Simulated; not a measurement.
# O4C4H2Li2, a composed functional: a self-consistent calculation at fixed positions

Program: an electronic-structure code (development build), plane waves with its own PAW datasets. The cell is strained, with displaced atoms. It was generated, and needn't be a real material.

## Input

Lengths are in Å, energies in eV and positions fractional. Keys for the starting density, mixing and convergence are left out.

```yaml
crystal:
  lattice:
    - [3.304796, -0.08647, 0.006502]
    - [0.832497, 4.581895, 0.080967]
    - [0.407523, 1.685134, 7.342987]
  atoms:
    - { symbol: O, position: [0.917795, 0.8262, 0.717528] }
    - { symbol: O, position: [0.104381, 0.148343, 0.284411] }
    - { symbol: O, position: [0.576697, 0.294787, 0.644793] }
    - { symbol: O, position: [0.384432, 0.756422, 0.329246] }
    - { symbol: C, position: [0.835617, 0.083029, 0.740691] }
    - { symbol: C, position: [0.194816, 0.939272, 0.244854] }
    - { symbol: C, position: [0.902869, 0.109791, 0.939792] }
    - { symbol: C, position: [0.07534, 0.903196, 0.065804] }
    - { symbol: H, position: [0.870691, 0.344868, 0.936036] }
    - { symbol: H, position: [0.129603, 0.695167, 0.044293] }
    - { symbol: Li, position: [0.44496, 0.674786, 0.625117] }
    - { symbol: Li, position: [0.604437, 0.325329, 0.38551] }
kpoints:
  mp_grid: { grid: [6, 4, 3], shift: [0.5, 0.0, 0.5] }
magnetization:
  spin_polarized: false
scf:
  occupations: { method: fermi_dirac }
  lower_state_search: "off"
hamiltonian:
  pseudopotentials: { kind: paw }
  xc: { exchange: r2scan, correlation: pbe }
basis:
  ecutwfc: 500
```

## Result

- Free energy: -3721.9333 eV per cell, -310.1611 eV per atom (its zero depends on the PAW datasets)
- Energy extrapolated to zero smearing: -3721.9333 eV per cell
- Valence electrons: 48
- k-points at the start of the run: 36
- Spin: not polarised

Electrons near each atom are the smooth valence density's integral over a sphere (radii in Å: O 0.95, C 1.06, H 0.66, Li 1.40). The spheres may overlap, only waves up to 11 Å⁻¹ are summed, and the values aren't ionic charges.

| Atom | Electrons |
|---|---|
| O 1 | 6.06 |
| O 2 | 6.41 |
| O 3 | 6.01 |
| O 4 | 6.44 |
| C 5 | 5.48 |
| C 6 | 7.64 |
| C 7 | 4.76 |
| C 8 | 4.96 |
| H 9 | 0.90 |
| H 10 | 0.99 |
| Li 11 | 3.83 |
| Li 12 | 3.39 |

Long-wave Fourier components of the smooth valence density, as its integral over the cell times exp(-iG·r), in electrons:

| h k l | d, Å | Re | Im |
|---|---|---|---|
| 0 0 1 | 7.312 | -4.17 | -0.43 |
| 0 1 0 | 4.466 | 11.7 | 0.18 |
| 0 1 1 | 4.302 | 6.48 | -1.88 |
| 0 0 2 | 3.656 | -12.7 | -0.97 |
| 0 1 -1 | 3.458 | 3.18 | 2.91 |
| 1 0 0 | 3.267 | 4.05 | -0.99 |
| 0 1 2 | 3.239 | -4.71 | -0.75 |
| 1 0 1 | 2.997 | -3.46 | 0.07 |
| 1 0 -1 | 2.968 | 22.4 | -0.15 |
| 1 1 0 | 2.841 | 16.6 | -1.29 |
| 1 1 1 | 2.809 | -15.2 | -0.02 |
| 0 1 -2 | 2.544 | -5.87 | -2.61 |
| 1 1 -1 | 2.512 | 12.1 | 0.14 |
| 1 -1 0 | 2.471 | 3.85 | -2.07 |

This state isn't known to be the ground state.
